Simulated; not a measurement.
# TmS2La, r2SCAN with spin-orbit coupling: a self-consistent calculation at fixed positions

Program: an electronic-structure code (development build), plane waves with its own PAW datasets. The cell is a known structure type with other elements put in, then strained and with its atoms displaced. It was generated, and needn't be a real material.

## Input

Lengths are in Å, energies in eV and positions fractional. Keys for the starting density, mixing and convergence are left out.

```yaml
crystal:
  lattice:
    - [4.09648, 0.004393, -0.00247]
    - [-2.044436, 3.552124, 0.00399]
    - [-2.051129, 1.187926, 6.885339]
  atoms:
    - { symbol: Tm, position: [0.017064, 0.013458, 0.993111], spin: 2, spin_axis: [1.0, 0.00107, -0.0006] }
    - { symbol: S, position: [0.296926, 0.755021, 0.768774] }
    - { symbol: S, position: [0.764513, 0.275571, 0.274445] }
    - { symbol: La, position: [0.469086, 0.56826, 0.522851] }
kpoints:
  mp_grid: { grid: [5, 5, 3], shift: [0.5, 0.5, 0.5] }
magnetization:
  noncollinear: true
  spin_orbit: true
scf:
  occupations: { method: fermi_dirac }
hamiltonian:
  pseudopotentials: { kind: paw_fr }
  xc: r2scan
basis:
  ecutwfc: 500
```

## Result

- Free energy: -20970.2287 eV per cell, -5242.5572 eV per atom (its zero depends on the PAW datasets)
- Energy extrapolated to zero smearing: -20970.1699 eV per cell
- Valence electrons: 46
- k-points at the start of the run: 75
- Spin: spinor wavefunctions
- Total spin moment of the cell: about (1.2, 0.0, 0.0) μB

Electrons near each atom are the smooth valence density's integral over a sphere (radii in Å: Tm 1.40, S 1.32, La 1.40). The spheres may overlap, only waves up to 11 Å⁻¹ are summed, and the values aren't ionic charges. The spin moments are the program's own, under a smooth weight round each atom that overlaps its neighbours', so an atom can show some of a neighbour's spin and they needn't add up to the total.

| Atom | Electrons | Spin moment (x, y, z), μB |
|---|---|---|
| Tm 1 | 20.77 | 1.22, 0.00, 0.00 |
| S 2 | 5.53 | -0.01, 0.00, 0.00 |
| S 3 | 5.42 | 0.00, 0.00, 0.00 |
| La 4 | 8.31 | -0.01, 0.00, 0.00 |

Long-wave Fourier components of the smooth valence density, as its integral over the cell times exp(-iG·r), in electrons:

| h k l | d, Å | Re | Im |
|---|---|---|---|
| 0 0 1 | 6.883 | 12.0 | 2.19 |
| 0 1 0 | 3.502 | 12.0 | 0.69 |
| 1 0 0 | 3.501 | 11.3 | -2.65 |
| 1 -1 -1 | 3.496 | 14.6 | -4.64 |
| 0 0 2 | 3.442 | 15.2 | 1.86 |
| 0 1 1 | 3.362 | 14.5 | -1.81 |
| 1 0 -1 | 3.360 | 14.7 | -0.56 |
| 1 -1 0 | 3.352 | 14.3 | 3.08 |
| 1 0 1 | 2.926 | 24.2 | -2.46 |
| 0 1 -1 | 2.925 | 24.2 | -2.85 |
| 1 -1 -2 | 2.925 | 22.7 | 2.17 |
| 0 1 2 | 2.696 | 12.8 | 2.02 |
| 1 0 -2 | 2.694 | 12.2 | -4.32 |
| 1 -1 1 | 2.688 | 11.2 | -1.11 |

This state isn't known to be the ground state. An open f shell has many self-consistent states, and a run often ends in a higher one.
